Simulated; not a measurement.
# PrSb2, PBE: a self-consistent calculation at fixed positions

Program: an electronic-structure code (development build), plane waves with its own PAW datasets. The cell is a known structure type with other elements put in, at an estimated volume. It was generated, and needn't be a real material.

## Input

Lengths are in Å, energies in eV and positions fractional. Keys for the starting density, mixing and convergence are left out.

```yaml
crystal:
  lattice:
    - [2.598374, 4.500513, 0.0]
    - [-2.598374, 4.500513, 0.0]
    - [0.0, 0.0, 7.470394]
  atoms:
    - { symbol: Pr, position: [0.0, 0.0, 0.0] }
    - { symbol: Sb, position: [0.3333, 0.3334, 0.5] }
    - { symbol: Sb, position: [0.6666, 0.6667, 0.5] }
kpoints:
  mp_grid: { grid: [4, 4, 3], shift: [0.0, 0.0, 0.5] }
magnetization:
  spin_polarized: false
scf:
  occupations: { method: fermi_dirac, width: 0.0311 }
  lower_state_search: "off"
hamiltonian:
  pseudopotentials: { kind: paw }
  xc: pbe
basis:
  ecutwfc: 420
```

## Result

- Free energy: -19900.0593 eV per cell, -6633.3531 eV per atom (its zero depends on the PAW datasets)
- Energy extrapolated to zero smearing: -19899.9876 eV per cell
- Valence electrons: 43
- k-points at the start of the run: 14
- Spin: not polarised

Electrons near each atom are the smooth valence density's integral over a sphere (radii in Å: Pr 1.40, Sb 1.40). The spheres may overlap, only waves up to 11 Å⁻¹ are summed, and the values aren't ionic charges.

| Atom | Electrons |
|---|---|
| Pr 1 | 10.28 |
| Sb 2 | 12.96 |
| Sb 3 | 12.96 |

Long-wave Fourier components of the smooth valence density, as its integral over the cell times exp(-iG·r), in electrons:

| h k l | d, Å | Re | Im |
|---|---|---|---|
| 0 0 1 | 7.470 | -16.2 | 0.00 |
| 0 1 0 | 4.500 | -3.29 | 0.00 |
| 1 0 0 | 4.500 | -3.29 | 0.00 |
| 1 1 0 | 4.500 | -3.29 | 0.00 |
| 0 1 1 | 3.855 | 18.0 | 0.00 |
| 0 1 -1 | 3.855 | 18.0 | 0.00 |
| 1 0 1 | 3.855 | 18.0 | 0.00 |
| 1 0 -1 | 3.855 | 18.0 | 0.00 |
| 1 1 1 | 3.855 | 18.0 | 0.00 |
| 1 1 -1 | 3.855 | 18.0 | 0.00 |
| 0 0 2 | 3.735 | 27.9 | 0.00 |
| 0 1 2 | 2.874 | -2.97 | 0.00 |
| 0 1 -2 | 2.874 | -2.97 | 0.00 |
| 1 0 2 | 2.874 | -2.97 | 0.00 |

A later search on this cell and these settings reached a state 5.9 meV per atom lower, so the state above isn't the ground state.
